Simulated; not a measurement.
# O8Cu4Ag4, PBE +U: a self-consistent calculation at fixed positions

Program: an electronic-structure code (development build), plane waves with its own PAW datasets. The cell matches entry 1509290 of the Crystallography Open Database, at 0.995 times its volume per atom.

## Input

Lengths are in Å, energies in eV and positions fractional. Keys for the starting density, mixing and convergence are left out.

```yaml
crystal:
  lattice:
    - [5.85673511, 2.80191112, 0.0]
    - [-1.88570356, 2.80191112, 5.76726206]
    - [3.97103155, 0.0, 5.76726206]
  atoms:
    - { symbol: O, position: [0.2224, 0.2816, 0.0745] }
    - { symbol: O, position: [0.7224, 0.7816, 0.5745] }
    - { symbol: O, position: [0.2816, 0.7224, 0.4215] }
    - { symbol: O, position: [0.7816, 0.2224, 0.9215] }
    - { symbol: O, position: [0.2776, 0.2184, 0.4255] }
    - { symbol: O, position: [0.7776, 0.7184, 0.9255] }
    - { symbol: O, position: [0.2184, 0.7776, 0.0785] }
    - { symbol: O, position: [0.7184, 0.2776, 0.5785] }
    - { symbol: Cu, position: [0.0, 0.0, 0.5], spin: 1.0 }
    - { symbol: Cu, position: [0.5, 0.5, 0.0], spin: 1.0 }
    - { symbol: Cu, position: [0.0, 0.5, 0.5], spin: 1.0 }
    - { symbol: Cu, position: [0.5, 0.0, 0.0], spin: 1.0 }
    - { symbol: Ag, position: [0.0, 0.0, 0.0] }
    - { symbol: Ag, position: [0.5, 0.5, 0.5] }
    - { symbol: Ag, position: [0.0, 0.5, 0.0] }
    - { symbol: Ag, position: [0.5, 0.0, 0.5] }
kpoints:
  mp_grid: { grid: [4, 4, 4], shift: [0.5, 0.0, 0.5] }
magnetization:
  spin_polarized: true
scf:
  occupations: { method: fermi_dirac, width: 0.018 }
hamiltonian:
  pseudopotentials: { kind: paw }
  xc: pbe
  hubbard:
    projectors: all-electron-ortho-atomic
    sites: [{ species: Cu, l: d, u_eff: 1.34 }]
basis:
  ecutwfc: 420
```

## Result

- Free energy: -61386.4433 eV per cell, -3836.6527 eV per atom (its zero depends on the PAW datasets)
- Energy extrapolated to zero smearing: -61386.4421 eV per cell
- Valence electrons: 200
- k-points at the start of the run: 32 (the crystal's symmetry wasn't imposed)
- Spin: collinear, with every site's spin moment under 0.01 μB

Electrons near each atom are the smooth valence density's integral over a sphere (radii in Å: O 0.95, Cu 1.40, Ag 1.40). The spheres may overlap, only waves up to 11 Å⁻¹ are summed, and the values aren't ionic charges.

| Atom | Electrons |
|---|---|
| O 1 | 5.60 |
| O 2 | 5.60 |
| O 3 | 5.60 |
| O 4 | 5.60 |
| O 5 | 5.60 |
| O 6 | 5.60 |
| O 7 | 5.60 |
| O 8 | 5.60 |
| Cu 9 | 19.56 |
| Cu 10 | 19.56 |
| Cu 11 | 19.56 |
| Cu 12 | 19.56 |
| Ag 13 | 18.00 |
| Ag 14 | 18.00 |
| Ag 15 | 18.00 |
| Ag 16 | 18.00 |

Long-wave Fourier components of the smooth valence density, as its integral over the cell times exp(-iG·r), in electrons:

| h k l | d, Å | Re | Im |
|---|---|---|---|
| 1 0 1 | 5.567 | -15.4 | 0.00 |
| 1 -2 -1 | 2.964 | -37.1 | 0.00 |
| 0 2 2 | 2.884 | 97.4 | 0.00 |
| 2 0 2 | 2.783 | 75.5 | 0.00 |
| 1 0 -1 | 2.520 | 9.76 | 0.00 |
| 1 2 1 | 2.520 | 9.76 | 0.00 |
| 0 1 -1 | 2.503 | -0.74 | 0.00 |
| 2 1 1 | 2.503 | 0.74 | 0.00 |
| 0 2 0 | 2.423 | 66.0 | 0.00 |
| 2 0 0 | 2.423 | 66.0 | 0.00 |
| 2 -2 0 | 2.412 | 115 | 0.00 |
| 1 2 3 | 2.287 | 17.6 | 0.00 |
| 2 2 2 | 2.187 | 102 | 0.00 |
| 0 0 2 | 2.187 | 102 | 0.00 |

This state isn't known to be the ground state.
